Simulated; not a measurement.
# Au7Pd, PBE: a self-consistent calculation at fixed positions

Program: an electronic-structure code (development build), plane waves with its own PAW datasets. The cell is a crystal's, with a point defect. It was generated, and needn't be a real material.

## Input

Lengths are in Å, energies in eV and positions fractional. Keys for the starting density, mixing and convergence are left out.

```yaml
crystal:
  lattice:
    - [0.174463, 4.241485, 4.210885]
    - [4.260893, 0.115029, 4.270319]
    - [4.175226, 4.215252, 0.200696]
  atoms:
    - { symbol: Au, position: [0.484155, 0.505603, 0.482871] }
    - { symbol: Au, position: [0.497332, 0.995828, 0.988604] }
    - { symbol: Au, position: [0.470107, 0.015537, 0.517213] }
    - { symbol: Au, position: [0.995891, 0.488439, 0.509821] }
    - { symbol: Au, position: [0.979625, 0.476755, 0.01852] }
    - { symbol: Au, position: [0.490461, 0.507111, 0.999392] }
    - { symbol: Au, position: [0.995655, 0.012175, 0.502386] }
    - { symbol: Pd, position: [0.019373, 0.991461, 0.969474] }
kpoints:
  mp_grid: { grid: [4, 4, 4], shift: [0.0, 0.5, 0.0] }
magnetization:
  spin_polarized: false
scf:
  occupations: { method: fermi_dirac }
  lower_state_search: "off"
hamiltonian:
  pseudopotentials: { kind: paw }
  xc: pbe
basis:
  ecutwfc: 420
```

## Result

- Free energy: -99017.8766 eV per cell, -12377.2346 eV per atom (its zero depends on the PAW datasets)
- Energy extrapolated to zero smearing: -99017.8373 eV per cell
- Valence electrons: 151
- k-points at the start of the run: 32
- Spin: not polarised

Electrons near each atom are the smooth valence density's integral over a sphere (radii in Å: Au 1.40, Pd 1.40). The spheres may overlap, only waves up to 11 Å⁻¹ are summed, and the values aren't ionic charges.

| Atom | Electrons |
|---|---|
| Au 1 | 17.82 |
| Au 2 | 17.81 |
| Au 3 | 17.87 |
| Au 4 | 17.82 |
| Au 5 | 17.83 |
| Au 6 | 17.81 |
| Au 7 | 17.83 |
| Pd 8 | 17.24 |

Long-wave Fourier components of the smooth valence density, as its integral over the cell times exp(-iG·r), in electrons:

| h k l | d, Å | Re | Im |
|---|---|---|---|
| 1 1 1 | 4.977 | -0.08 | -3.48 |
| 0 1 0 | 4.798 | -0.39 | -3.63 |
| 1 0 0 | 4.705 | -0.34 | -4.62 |
| 0 0 1 | 4.666 | -0.67 | 3.40 |
| 1 0 1 | 4.168 | -0.67 | 3.46 |
| 1 1 0 | 4.132 | 0.23 | -7.83 |
| 0 1 1 | 4.124 | -0.53 | 10.5 |
| 1 2 1 | 3.014 | -0.66 | 4.84 |
| 2 1 1 | 2.984 | 0.08 | -0.35 |
| 1 1 2 | 2.961 | -0.80 | 5.26 |
| 1 -1 0 | 2.903 | 0.04 | -0.45 |
| 0 1 -1 | 2.888 | 0.05 | -3.99 |
| 1 0 -1 | 2.832 | -1.27 | 0.95 |
| 2 2 1 | 2.566 | -0.48 | 3.37 |

This state isn't known to be the ground state.
